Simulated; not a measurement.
# SPr, PBEsol: a self-consistent calculation at fixed positions

Program: an electronic-structure code (development build), plane waves with its own PAW datasets. The cell matches entry 1539494 of the Crystallography Open Database, at 0.990 times its volume per atom.

## Input

Lengths are in Å, energies in eV and positions fractional. Keys for the starting density, mixing and convergence are left out.

```yaml
crystal:
  lattice:
    - [0.0, 2.871408, 2.871408]
    - [2.871408, 0.0, 2.871408]
    - [2.871408, 2.871408, 0.0]
  atoms:
    - { symbol: S, position: [0.5, 0.5, 0.5] }
    - { symbol: Pr, position: [0.0, 0.0, 0.0] }
kpoints:
  mp_grid: { grid: [5, 5, 5], shift: [0.0, 0.0, 0.0] }
magnetization:
  spin_polarized: false
scf:
  occupations: { method: fermi_dirac }
  lower_state_search: "off"
hamiltonian:
  pseudopotentials: { kind: paw }
  xc: pbesol
basis:
  ecutwfc: 420
```

## Result

- Free energy: -7730.3503 eV per cell, -3865.1752 eV per atom (its zero depends on the PAW datasets)
- Energy extrapolated to zero smearing: -7730.1463 eV per cell
- Valence electrons: 19
- k-points at the start of the run: 10
- Spin: not polarised

Electrons near each atom are the smooth valence density's integral over a sphere (radii in Å: S 1.32, Pr 1.40). The spheres may overlap, only waves up to 11 Å⁻¹ are summed, and the values aren't ionic charges.

| Atom | Electrons |
|---|---|
| S 1 | 5.42 |
| Pr 2 | 10.45 |

Long-wave Fourier components of the smooth valence density, as its integral over the cell times exp(-iG·r), in electrons:

| h k l | d, Å | Re | Im |
|---|---|---|---|
| 0 0 1 | 3.316 | 3.30 | 0.00 |
| 0 1 0 | 3.316 | 3.30 | 0.00 |
| 1 0 0 | 3.316 | 3.30 | 0.00 |
| 1 1 1 | 3.316 | 3.30 | 0.00 |
| 0 1 1 | 2.871 | 7.66 | 0.00 |
| 1 0 1 | 2.871 | 7.66 | 0.00 |
| 1 1 0 | 2.871 | 7.66 | 0.00 |
| 1 2 1 | 2.030 | 3.40 | 0.00 |
| 2 1 1 | 2.030 | 3.40 | 0.00 |
| 0 1 -1 | 2.030 | 3.40 | 0.00 |
| 1 0 -1 | 2.030 | 3.40 | 0.00 |
| 1 1 2 | 2.030 | 3.40 | 0.00 |
| 1 -1 0 | 2.030 | 3.40 | 0.00 |
| 0 1 2 | 1.732 | 1.16 | 0.00 |

This state isn't known to be the ground state.
